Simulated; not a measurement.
# LuO6RuBa2, r2SCAN: a self-consistent calculation at fixed positions

Program: an electronic-structure code (development build), plane waves with its own PAW datasets. The cell is strained, with displaced atoms. It was generated, and needn't be a real material.

## Input

Lengths are in Å, energies in eV and positions fractional. Keys for the starting density, mixing and convergence are left out.

```yaml
crystal:
  lattice:
    - [-0.02083, 4.107735, 4.051542]
    - [4.122401, -0.045126, 4.075838]
    - [4.039993, 4.049623, 0.037281]
  atoms:
    - { symbol: Lu, position: [0.998173, 0.988558, 0.013146] }
    - { symbol: O, position: [0.731696, 0.261629, 0.272767] }
    - { symbol: O, position: [0.25855, 0.752721, 0.257676] }
    - { symbol: O, position: [0.261733, 0.726598, 0.752186] }
    - { symbol: O, position: [0.711044, 0.268324, 0.744758] }
    - { symbol: O, position: [0.246479, 0.264329, 0.735089] }
    - { symbol: O, position: [0.739143, 0.746203, 0.25391] }
    - { symbol: Ru, position: [0.494929, 0.518578, 0.486424] }
    - { symbol: Ba, position: [0.253858, 0.258312, 0.247355] }
    - { symbol: Ba, position: [0.755409, 0.757088, 0.733866] }
kpoints:
  mp_grid: { grid: [4, 4, 4], shift: [0.5, 0.5, 0.0] }
magnetization:
  spin_polarized: false
scf:
  occupations: { method: fermi_dirac }
  lower_state_search: "off"
hamiltonian:
  pseudopotentials: { kind: paw }
  xc: r2scan
basis:
  ecutwfc: 500
```

## Result

- Free energy: -35985.4992 eV per cell, -3598.5499 eV per atom (its zero depends on the PAW datasets)
- Energy extrapolated to zero smearing: -35985.3753 eV per cell
- Valence electrons: 97
- k-points at the start of the run: 32
- Spin: not polarised

Electrons near each atom are the smooth valence density's integral over a sphere (radii in Å: Lu 1.40, O 0.95, Ru 1.40, Ba 1.40). The spheres may overlap, only waves up to 11 Å⁻¹ are summed, and the values aren't ionic charges.

| Atom | Electrons |
|---|---|
| Lu 1 | 23.51 |
| O 2 | 5.74 |
| O 3 | 5.79 |
| O 4 | 5.75 |
| O 5 | 5.71 |
| O 6 | 5.72 |
| O 7 | 5.80 |
| Ru 8 | 16.01 |
| Ba 9 | 7.40 |
| Ba 10 | 7.40 |

Long-wave Fourier components of the smooth valence density, as its integral over the cell times exp(-iG·r), in electrons:

| h k l | d, Å | Re | Im |
|---|---|---|---|
| 0 1 0 | 4.768 | 6.03 | 2.91 |
| 1 0 0 | 4.730 | 5.57 | -0.37 |
| 1 1 1 | 4.699 | 6.28 | -0.04 |
| 0 0 1 | 4.642 | 6.08 | -2.70 |
| 1 0 1 | 4.100 | 31.5 | -1.05 |
| 0 1 1 | 4.090 | 31.5 | -1.03 |
| 1 1 0 | 4.045 | 31.1 | 2.27 |
| 1 -1 0 | 2.933 | 24.2 | -0.11 |
| 1 2 1 | 2.898 | 23.5 | -0.91 |
| 2 1 1 | 2.885 | 23.8 | -1.61 |
| 0 1 -1 | 2.874 | 23.0 | 2.23 |
| 1 1 2 | 2.860 | 23.3 | 1.11 |
| 1 0 -1 | 2.854 | 23.1 | 0.50 |
| 0 2 1 | 2.491 | 9.11 | 2.17 |

This state isn't known to be the ground state.
